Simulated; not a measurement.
# Sn2Hf2Pd2, PBE: a self-consistent calculation at fixed positions

Program: an electronic-structure code (development build), plane waves with its own PAW datasets. The cell is disordered. It was generated, and needn't be a real material.

## Input

Lengths are in Å, energies in eV and positions fractional. Keys for the starting density, mixing and convergence are left out.

```yaml
crystal:
  lattice:
    - [5.954876, -0.263481, 0.538738]
    - [0.67386, 4.578544, -0.033705]
    - [0.820413, 0.701237, 5.094245]
  atoms:
    - { symbol: Sn, position: [0.4061, 0.096701, 0.207503] }
    - { symbol: Sn, position: [0.845474, 0.701215, 0.311034] }
    - { symbol: Hf, position: [0.613965, 0.625028, 0.893687] }
    - { symbol: Hf, position: [0.244307, 0.559633, 0.552672] }
    - { symbol: Pd, position: [0.002137, 0.227907, 0.051629] }
    - { symbol: Pd, position: [0.671077, 0.181529, 0.541029] }
kpoints:
  mp_grid: { grid: [3, 4, 4], shift: [0.5, 0.5, 0.0] }
magnetization:
  spin_polarized: false
scf:
  occupations: { method: fermi_dirac }
  lower_state_search: "off"
hamiltonian:
  pseudopotentials: { kind: paw }
  xc: pbe
basis:
  ecutwfc: 420
```

## Result

- Free energy: -57436.9440 eV per cell, -9572.8240 eV per atom (its zero depends on the PAW datasets)
- Energy extrapolated to zero smearing: -57436.8721 eV per cell
- Valence electrons: 116
- k-points at the start of the run: 24
- Spin: not polarised

Electrons near each atom are the smooth valence density's integral over a sphere (radii in Å: Sn 1.40, Hf 1.40, Pd 1.40). The spheres may overlap, only waves up to 11 Å⁻¹ are summed, and the values aren't ionic charges.

| Atom | Electrons |
|---|---|
| Sn 1 | 12.45 |
| Sn 2 | 12.46 |
| Hf 3 | 23.86 |
| Hf 4 | 23.76 |
| Pd 5 | 17.26 |
| Pd 6 | 17.35 |

Long-wave Fourier components of the smooth valence density, as the integral over the cell of the density times exp(-iG·r), in electrons:

| h k l | d, Å | Re | Im |
|---|---|---|---|
| 1 0 0 | 5.798 | -11.3 | 9.12 |
| 0 0 1 | 5.014 | -5.02 | -1.42 |
| 0 1 0 | 4.566 | -21.1 | -1.13 |
| 1 0 1 | 4.309 | 0.10 | 0.28 |
| 1 1 0 | 3.712 | -1.16 | -0.79 |
| 0 1 1 | 3.617 | -2.87 | -19.7 |
| 1 -1 0 | 3.475 | 2.71 | 14.8 |
| 1 0 -1 | 3.426 | 4.90 | 23.9 |
| 1 1 1 | 3.422 | -8.18 | -33.2 |
| 0 1 -1 | 3.177 | 13.4 | 15.5 |
| 1 -1 1 | 2.908 | 14.7 | 1.14 |
| 2 0 0 | 2.899 | -9.10 | -13.0 |
| 1 -1 -1 | 2.807 | 43.3 | -5.12 |
| 2 0 1 | 2.801 | 61.5 | -13.1 |

This state isn't known to be the ground state.
